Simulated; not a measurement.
# MgO2H2B2Lu, a composed functional: a self-consistent calculation at fixed positions

Program: an electronic-structure code (development build), plane waves with its own PAW datasets. The cell is a stack of two films. It was generated, and needn't be a real material.

## Input

Lengths are in Å, energies in eV and positions fractional. Keys for the starting density, mixing and convergence are left out.

```yaml
crystal:
  lattice:
    - [3.139311, -0.015412, -0.075594]
    - [-1.583003, 2.910905, -0.024091]
    - [-0.210139, -0.198654, 9.066118]
  atoms:
    - { symbol: Mg, position: [0.305915, 0.804145, 0.359889] }
    - { symbol: O, position: [0.606629, 0.391534, 0.247683] }
    - { symbol: O, position: [0.979347, 0.078224, 0.476932] }
    - { symbol: H, position: [0.68811, 0.385666, 0.149559] }
    - { symbol: H, position: [0.940178, 0.110167, 0.066227] }
    - { symbol: B, position: [0.770833, 0.515774, 0.660632] }
    - { symbol: B, position: [0.093985, 0.140145, 0.645203] }
    - { symbol: Lu, position: [0.400978, 0.787436, 0.864557] }
kpoints:
  mp_grid: { grid: [7, 6, 2], shift: [0.0, 0.0, 0.0] }
magnetization:
  spin_polarized: false
scf:
  occupations: { method: fermi_dirac }
  lower_state_search: "off"
hamiltonian:
  pseudopotentials: { kind: paw }
  xc: { exchange: r2scan, correlation: pbe }
basis:
  ecutwfc: 500
```

## Result

- Free energy: -18152.7026 eV per cell, -2269.0878 eV per atom (its zero depends on the PAW datasets)
- Energy extrapolated to zero smearing: -18152.6657 eV per cell
- Valence electrons: 55
- k-points at the start of the run: 44
- Spin: not polarised

Electrons near each atom are the smooth valence density's integral over a sphere (radii in Å: Mg 1.40, O 0.95, H 0.66, B 1.15, Lu 1.40). The spheres may overlap, only waves up to 11 Å⁻¹ are summed, and the values aren't ionic charges.

| Atom | Electrons |
|---|---|
| Mg 1 | 9.49 |
| O 2 | 5.95 |
| O 3 | 5.81 |
| H 4 | 1.14 |
| H 5 | 0.59 |
| B 6 | 2.83 |
| B 7 | 3.35 |
| Lu 8 | 23.00 |

Long-wave Fourier components of the smooth valence density, as its integral over the cell times exp(-iG·r), in electrons:

| h k l | d, Å | Re | Im |
|---|---|---|---|
| 0 0 1 | 9.052 | 2.19 | 7.16 |
| 0 0 2 | 4.526 | -5.88 | 24.7 |
| 0 0 3 | 3.017 | -9.98 | 8.42 |
| 0 1 0 | 2.901 | 6.44 | 16.4 |
| 0 1 -1 | 2.798 | 7.61 | 4.65 |
| 1 -1 0 | 2.772 | -13.5 | 8.36 |
| 1 0 0 | 2.747 | -13.2 | -11.5 |
| 0 1 1 | 2.728 | -12.1 | 11.6 |
| 1 0 -1 | 2.675 | -16.2 | 2.30 |
| 1 -1 -1 | 2.666 | 3.64 | 9.54 |
| 1 -1 1 | 2.635 | -18.2 | 0.55 |
| 1 0 1 | 2.584 | -6.26 | -6.58 |
| 0 1 -2 | 2.492 | 27.8 | -9.43 |
| 1 0 -2 | 2.416 | -6.35 | 14.0 |

This state isn't known to be the ground state.
